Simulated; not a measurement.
# Ca4Li2, PBE: a self-consistent calculation at fixed positions

Program: an electronic-structure code (development build), plane waves with its own PAW datasets. The cell is a known structure type with other elements put in, at an estimated volume, with no exact symmetry. It was generated, and needn't be a real material.

## Input

Lengths are in Å, energies in eV and positions fractional. Keys for the starting density, mixing and convergence are left out.

```yaml
crystal:
  lattice:
    - [-0.04894503, 4.48631957, 0.01432151]
    - [4.44826638, -0.04894503, 0.03921701]
    - [2.1337616, 2.19462179, -7.55123444]
  atoms:
    - { symbol: Ca, position: [0.506901, 0.995869, 0.987824] }
    - { symbol: Ca, position: [0.002145, 0.523262, 0.019298] }
    - { symbol: Ca, position: [0.342249, 0.288704, 0.367126] }
    - { symbol: Ca, position: [0.624073, 0.552575, 0.689114] }
    - { symbol: Li, position: [0.161719, 0.163436, 0.733619] }
    - { symbol: Li, position: [0.864191, 0.809882, 0.265992] }
kpoints:
  mp_grid: { grid: [4, 4, 3], shift: [0.0, 0.5, 0.5] }
magnetization:
  spin_polarized: false
scf:
  occupations: { method: fermi_dirac }
  lower_state_search: "off"
hamiltonian:
  pseudopotentials: { kind: paw }
  xc: pbe
basis:
  ecutwfc: 420
```

## Result

- Free energy: -7673.5852 eV per cell, -1278.9309 eV per atom (its zero depends on the PAW datasets)
- Energy extrapolated to zero smearing: -7673.4948 eV per cell
- Valence electrons: 46
- k-points at the start of the run: 24
- Spin: not polarised

Electrons near each atom are the smooth valence density's integral over a sphere (radii in Å: Ca 1.40, Li 1.40). The spheres may overlap, only waves up to 11 Å⁻¹ are summed, and the values aren't ionic charges.

| Atom | Electrons |
|---|---|
| Ca 1 | 8.64 |
| Ca 2 | 8.63 |
| Ca 3 | 8.42 |
| Ca 4 | 8.52 |
| Li 5 | 2.85 |
| Li 6 | 2.75 |

Long-wave Fourier components of the smooth valence density, as its integral over the cell times exp(-iG·r), in electrons:

| h k l | d, Å | Re | Im |
|---|---|---|---|
| 0 0 1 | 7.577 | 7.93 | 1.28 |
| 1 0 0 | 4.309 | -6.33 | -0.97 |
| 1 0 1 | 4.293 | -1.31 | -1.15 |
| 0 1 0 | 4.287 | -6.39 | -3.23 |
| 0 1 1 | 4.247 | 0.40 | 1.71 |
| 0 0 2 | 3.788 | 3.44 | 1.40 |
| 0 1 -1 | 3.367 | 5.63 | 6.93 |
| 1 0 -1 | 3.365 | 8.20 | 4.95 |
| 1 0 2 | 3.343 | 8.38 | -4.78 |
| 0 1 2 | 3.309 | 9.39 | 4.74 |
| 1 -1 0 | 3.193 | 2.79 | -5.38 |
| 1 1 1 | 3.124 | 1.78 | 5.51 |
| 1 -1 1 | 2.951 | -16.2 | 2.89 |
| 1 -1 -1 | 2.934 | -16.4 | 0.77 |

This state isn't known to be the ground state.
